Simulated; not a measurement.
# InSiTe3B, PBE0: a self-consistent calculation at fixed positions

Program: an electronic-structure code (development build), plane waves with its own PAW datasets. The cell is a crystal's, with a point defect. It was generated, and needn't be a real material.

## Input

Lengths are in Å, energies in eV and positions fractional. Keys for the starting density, mixing and convergence are left out.

```yaml
crystal:
  lattice:
    - [3.54935, 6.188094, 0.001957]
    - [-3.476802, 6.146208, -0.054449]
    - [0.056878, -0.03056, 7.119555]
  atoms:
    - { symbol: In, position: [0.339598, 0.336433, 0.51218] }
    - { symbol: Si, position: [0.015609, 0.945995, 0.319265] }
    - { symbol: Te, position: [0.027127, 0.664501, 0.256782] }
    - { symbol: Te, position: [0.288821, 0.007883, 0.23595] }
    - { symbol: Te, position: [0.686319, 0.317614, 0.223757] }
    - { symbol: B, position: [0.843797, 0.568684, 0.739266] }
kpoints:
  mp_grid: { grid: [2, 2, 2], shift: [0, 0, 0] }
magnetization:
  spin_polarized: false
scf:
  occupations: { method: fermi_dirac }
hamiltonian:
  pseudopotentials: { kind: paw }
  xc: pbe0
basis:
  ecutwfc: 420
```

## Result

The hybrid ran on the mesh above. Its free energy and density were then corrected to a 3×3×3 mesh, by adding the change that a PBE run showed between the two meshes.

- Free energy: -27334.5875 eV per cell, -4555.7646 eV per atom (its zero depends on the PAW datasets)
- Valence electrons: 68
- k-points at the start of the run: 8
- Spin: not polarised

Electrons near each atom are the smooth valence density's integral over a sphere (radii in Å: In 1.40, Si 1.40, Te 1.40, B 1.15). The spheres may overlap, only waves up to 11 Å⁻¹ are summed, and the values aren't ionic charges.

| Atom | Electrons |
|---|---|
| In 1 | 11.25 |
| Si 2 | 4.13 |
| Te 3 | 14.52 |
| Te 4 | 14.22 |
| Te 5 | 14.04 |
| B 6 | 1.74 |

Long-wave Fourier components of the smooth valence density, as its integral over the cell times exp(-iG·r), in electrons:

| h k l | d, Å | Re | Im |
|---|---|---|---|
| 0 0 1 | 7.119 | -9.91 | -42.6 |
| 1 1 0 | 6.167 | 0.77 | 8.65 |
| 1 0 0 | 6.136 | 2.97 | -10.9 |
| 0 1 0 | 6.073 | -3.98 | -9.01 |
| 1 1 -1 | 4.681 | 5.51 | -2.38 |
| 1 0 1 | 4.670 | -1.13 | 3.35 |
| 0 1 -1 | 4.662 | 5.49 | 10.8 |
| 1 1 1 | 4.641 | 5.78 | -18.8 |
| 1 0 -1 | 4.625 | 6.46 | 15.2 |
| 0 1 1 | 4.579 | 4.52 | 0.75 |
| 2 1 0 | 3.567 | -5.33 | 24.1 |
| 0 0 2 | 3.559 | -25.5 | -4.58 |
| 1 2 0 | 3.530 | -3.58 | -27.8 |
| 1 -1 0 | 3.513 | -6.52 | -28.4 |

This state isn't known to be the ground state.
